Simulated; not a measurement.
# HfO2, PBE with spin-orbit coupling: a self-consistent calculation at fixed positions

Program: an electronic-structure code (development build), plane waves with its own PAW datasets. The cell matches entry 9009016 of the Crystallography Open Database, at 1.010 times its volume per atom.

## Input

Lengths are in Å, energies in eV and positions fractional. Keys for the starting density, mixing and convergence are left out.

```yaml
crystal:
  lattice:
    - [0.0, 2.566099, 2.566099]
    - [2.566099, 0.0, 2.566099]
    - [2.566099, 2.566099, 0.0]
  atoms:
    - { symbol: Hf, position: [0.0, 0.0, 0.0] }
    - { symbol: O, position: [0.25, 0.25, 0.25] }
    - { symbol: O, position: [0.75, 0.75, 0.75] }
kpoints:
  mp_grid: { grid: [6, 6, 6], shift: [0.0, 0.0, 0.0] }
magnetization:
  noncollinear: true
  spin_orbit: true
scf:
  occupations: { method: fermi_dirac }
hamiltonian:
  pseudopotentials: { kind: paw_fr }
  xc: pbe
basis:
  ecutwfc: 420
```

## Result

- Free energy: -16880.0118 eV per cell, -5626.6706 eV per atom (its zero depends on the PAW datasets)
- Energy extrapolated to zero smearing: -16880.0118 eV per cell
- Valence electrons: 38
- k-points at the start of the run: 16
- Spin: spinor wavefunctions, with every site's spin moment under 0.01 μB

Electrons near each atom are the smooth valence density's integral over a sphere (radii in Å: Hf 1.40, O 0.95). The spheres may overlap, only waves up to 11 Å⁻¹ are summed, and the values aren't ionic charges.

| Atom | Electrons |
|---|---|
| Hf 1 | 24.01 |
| O 2 | 5.79 |
| O 3 | 5.79 |

Long-wave Fourier components of the smooth valence density, as its integral over the cell times exp(-iG·r), in electrons:

| h k l | d, Å | Re | Im |
|---|---|---|---|
| 0 0 1 | 2.963 | 17.2 | 0.00 |
| 0 1 0 | 2.963 | 17.2 | 0.00 |
| 1 0 0 | 2.963 | 17.2 | 0.00 |
| 1 1 1 | 2.963 | 17.2 | 0.00 |
| 0 1 1 | 2.566 | 7.36 | 0.00 |
| 1 0 1 | 2.566 | 7.36 | 0.00 |
| 1 1 0 | 2.566 | 7.36 | 0.00 |
| 0 1 -1 | 1.815 | 16.0 | 0.00 |
| 1 0 -1 | 1.815 | 16.0 | 0.00 |
| 1 1 2 | 1.815 | 16.0 | 0.00 |
| 1 2 1 | 1.815 | 16.0 | 0.00 |
| 1 -1 0 | 1.815 | 16.0 | 0.00 |
| 2 1 1 | 1.815 | 16.0 | 0.00 |
| 0 1 2 | 1.547 | 8.30 | 0.00 |

This state isn't known to be the ground state.
